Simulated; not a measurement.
# Fe4Sn2Ti2, PBE: a self-consistent calculation at fixed positions

Program: an electronic-structure code (development build), plane waves with its own PAW datasets. The cell is a slab in vacuum. It was generated, and needn't be a real material.

## Input

Lengths are in Å, energies in eV and positions fractional. Keys for the starting density, mixing and convergence are left out.

```yaml
crystal:
  lattice:
    - [4.311983, 0.0, 0.0]
    - [-2.139147, 3.651061, 0.0]
    - [0.0, 0.0, 16.840596]
  atoms:
    - { symbol: Fe, position: [0.459666, 0.530471, 0.180924] }
    - { symbol: Fe, position: [0.159955, 0.964955, 0.384188] }
    - { symbol: Fe, position: [0.122384, 0.84736, 0.073493] }
    - { symbol: Fe, position: [0.837111, 0.184593, 0.281709] }
    - { symbol: Sn, position: [0.801406, 0.201451, 0.132518] }
    - { symbol: Sn, position: [0.494706, 0.573429, 0.340736] }
    - { symbol: Ti, position: [0.497282, 0.514799, 0.02715] }
    - { symbol: Ti, position: [0.112556, 0.843335, 0.236927] }
kpoints:
  mp_grid: { grid: [5, 5, 1], shift: [0.5, 0.5, 0.0] }
magnetization:
  spin_polarized: false
scf:
  occupations: { method: fermi_dirac }
  lower_state_search: "off"
hamiltonian:
  pseudopotentials: { kind: paw }
  xc: pbe
basis:
  ecutwfc: 420
```

## Result

- Free energy: -34965.8442 eV per cell, -4370.7305 eV per atom (its zero depends on the PAW datasets)
- Energy extrapolated to zero smearing: -34965.6531 eV per cell
- Valence electrons: 116
- k-points at the start of the run: 13
- Spin: not polarised

Electrons near each atom are the smooth valence density's integral over a sphere (radii in Å: Fe 1.40, Sn 1.40, Ti 1.40). The spheres may overlap, only waves up to 11 Å⁻¹ are summed, and the values aren't ionic charges.

| Atom | Electrons |
|---|---|
| Fe 1 | 15.96 |
| Fe 2 | 15.62 |
| Fe 3 | 15.81 |
| Fe 4 | 16.00 |
| Sn 5 | 12.67 |
| Sn 6 | 12.65 |
| Ti 7 | 10.79 |
| Ti 8 | 11.20 |

Long-wave Fourier components of the smooth valence density, as its integral over the cell times exp(-iG·r), in electrons:

| h k l | d, Å | Re | Im |
|---|---|---|---|
| 0 0 1 | 16.841 | 20.3 | -82.9 |
| 0 0 2 | 8.420 | -20.1 | -9.46 |
| 0 0 3 | 5.614 | 13.8 | -14.0 |
| 0 0 4 | 4.210 | -10.8 | -15.2 |
| 1 0 0 | 3.720 | 1.92 | -8.74 |
| 1 -1 0 | 3.705 | 14.4 | -5.92 |
| 0 1 0 | 3.651 | 3.01 | 6.80 |
| 1 0 1 | 3.633 | -6.08 | -0.91 |
| 1 0 -1 | 3.633 | -1.38 | 5.17 |
| 1 -1 1 | 3.619 | 0.96 | -7.73 |
| 1 -1 -1 | 3.619 | -1.87 | 6.36 |
| 0 1 1 | 3.568 | -8.76 | 0.40 |
| 0 1 -1 | 3.568 | -11.1 | 6.84 |
| 1 0 2 | 3.403 | 2.84 | -7.79 |

This state isn't known to be the ground state.
